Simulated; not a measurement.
# ZrRhO2, PBE: a self-consistent calculation at fixed positions

Program: an electronic-structure code (development build), plane waves with its own PAW datasets. The cell is a known structure type with other elements put in, at an estimated volume. It was generated, and needn't be a real material.

## Input

Lengths are in Å, energies in eV and positions fractional. Keys for the starting density, mixing and convergence are left out.

```yaml
crystal:
  lattice:
    - [1.51432972, 2.62289426, 0.0]
    - [-1.51432972, 2.62289426, 0.0]
    - [0.0, -1.74859651, 5.03937719]
  atoms:
    - { symbol: Zr, position: [0.0, 0.0, 0.0] }
    - { symbol: Rh, position: [0.5, 0.5, 0.5], spin: 1, spin_axis: [1.0, 0.0, 0.0] }
    - { symbol: O, position: [0.2397, 0.2397, 0.7191] }
    - { symbol: O, position: [0.7603, 0.7603, 0.2809] }
kpoints:
  mp_grid: { grid: [7, 7, 4], shift: [0.0, 0.0, 0.0] }
magnetization:
  noncollinear: true
  spin_orbit: false
  spin_spiral: { q: [0.5, 0.0, 0.0] }
scf:
  occupations: { method: gaussian, width: 0.0518 }
hamiltonian:
  pseudopotentials: { kind: paw }
  xc: pbe
basis:
  ecutwfc: 420
```

## Result

- Free energy: -11719.5571 eV per cell, -2929.8893 eV per atom (its zero depends on the PAW datasets)
- Energy extrapolated to zero smearing: -11719.5548 eV per cell
- Valence electrons: 41
- k-points at the start of the run: 99
- Spin: spinor wavefunctions

Electrons near each atom are the smooth valence density's integral over a sphere (radii in Å: Zr 1.40, Rh 1.40, O 0.95). The spheres may overlap, only waves up to 11 Å⁻¹ are summed, and the values aren't ionic charges. The spin moments are the program's own, under a smooth weight round each atom that overlaps its neighbours', so an atom can show some of a neighbour's spin and they needn't add up to the total. Each is in the spiral's frame at its atom.

| Atom | Electrons | Spin moment (x, y, z), μB |
|---|---|---|
| Zr 1 | 10.52 | 0.00, 0.00, 0.00 |
| Rh 2 | 16.88 | 0.87, 0.00, 0.00 |
| O 3 | 5.83 | 0.05, 0.05, 0.00 |
| O 4 | 5.83 | 0.05, -0.05, 0.00 |

Long-wave Fourier components of the smooth valence density, as its integral over the cell times exp(-iG·r), in electrons:

| h k l | d, Å | Re | Im |
|---|---|---|---|
| 0 0 1 | 5.039 | -7.20 | 0.00 |
| 1 0 0 | 2.584 | -3.97 | 0.00 |
| 0 1 0 | 2.584 | -3.98 | 0.00 |
| 1 1 -1 | 2.584 | -3.98 | 0.00 |
| 0 0 2 | 2.520 | 6.71 | 0.00 |
| 0 1 -1 | 2.478 | 5.99 | 0.00 |
| 1 0 -1 | 2.478 | 5.99 | 0.00 |
| 1 1 0 | 2.478 | 5.99 | 0.00 |
| 0 1 1 | 2.155 | 17.6 | 0.00 |
| 1 0 1 | 2.155 | 17.6 | 0.00 |
| 1 1 -2 | 2.155 | 17.6 | 0.00 |
| 0 1 -2 | 1.981 | -1.69 | 0.00 |
| 1 0 -2 | 1.981 | -1.68 | 0.00 |
| 1 1 1 | 1.981 | -1.69 | 0.00 |

This state isn't known to be the ground state.
